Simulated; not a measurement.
# Ag3BO3, a composed functional: a self-consistent calculation at fixed positions

Program: an electronic-structure code (development build), plane waves with its own PAW datasets. The cell is strained, with displaced atoms. It was generated, and needn't be a real material.

## Input

Lengths are in Å, energies in eV and positions fractional. Keys for the starting density, mixing and convergence are left out.

```yaml
crystal:
  lattice:
    - [4.897459, 2.804367, 1.123853]
    - [-4.907894, 2.824339, 1.119052]
    - [0.012079, -5.625433, 1.113175]
  atoms:
    - { symbol: Ag, position: [0.491864, 0.504159, 0.993484] }
    - { symbol: Ag, position: [9.4e-05, 0.500992, 0.499994] }
    - { symbol: Ag, position: [0.517142, 0.010796, 0.5171] }
    - { symbol: B, position: [0.007005, 0.009077, 0.006961] }
    - { symbol: O, position: [0.863931, 0.13274, 4.2e-05] }
    - { symbol: O, position: [0.00239, 0.855788, 0.134027] }
    - { symbol: O, position: [0.128966, 0.995494, 0.858078] }
kpoints:
  mp_grid: { grid: [6, 6, 6], shift: [0.5, 0.5, 0.5] }
magnetization:
  spin_polarized: false
scf:
  occupations: { method: fermi_dirac }
  lower_state_search: "off"
hamiltonian:
  pseudopotentials: { kind: paw }
  xc: { exchange: { b88: 0.84, rpbe: 0.16 }, correlation: pbe }
basis:
  ecutwfc: 420
```

## Result

- Free energy: -24682.2816 eV per cell, -3526.0402 eV per atom (its zero depends on the PAW datasets)
- Energy extrapolated to zero smearing: -24682.2701 eV per cell
- Valence electrons: 78
- k-points at the start of the run: 108
- Spin: not polarised

Electrons near each atom are the smooth valence density's integral over a sphere (radii in Å: Ag 1.40, B 1.15, O 0.95). The spheres may overlap, only waves up to 11 Å⁻¹ are summed, and the values aren't ionic charges.

| Atom | Electrons |
|---|---|
| Ag 1 | 18.03 |
| Ag 2 | 18.06 |
| Ag 3 | 18.07 |
| B 4 | 5.93 |
| O 5 | 5.92 |
| O 6 | 5.84 |
| O 7 | 5.90 |

Long-wave Fourier components of the smooth valence density, as its integral over the cell times exp(-iG·r), in electrons:

| h k l | d, Å | Re | Im |
|---|---|---|---|
| 1 -1 0 | 4.903 | -7.76 | -1.12 |
| 0 1 -1 | 4.889 | -7.75 | -2.44 |
| 1 0 -1 | 4.872 | -7.48 | 2.50 |
| 1 0 0 | 3.122 | -0.82 | 0.73 |
| 0 1 0 | 3.121 | -1.20 | -0.18 |
| 0 0 1 | 3.116 | -1.09 | 2.02 |
| 1 -2 1 | 2.831 | -14.0 | -2.16 |
| 2 -1 -1 | 2.821 | -13.8 | -0.92 |
| 1 1 -2 | 2.813 | -13.9 | -1.05 |
| 1 -1 1 | 2.633 | 37.8 | -0.03 |
| 1 1 -1 | 2.629 | 38.1 | -1.04 |
| 1 -1 -1 | 2.627 | 38.0 | 0.99 |
| 2 -2 0 | 2.451 | 27.5 | -7.49 |
| 0 2 -2 | 2.444 | 28.1 | -9.68 |

This state isn't known to be the ground state.
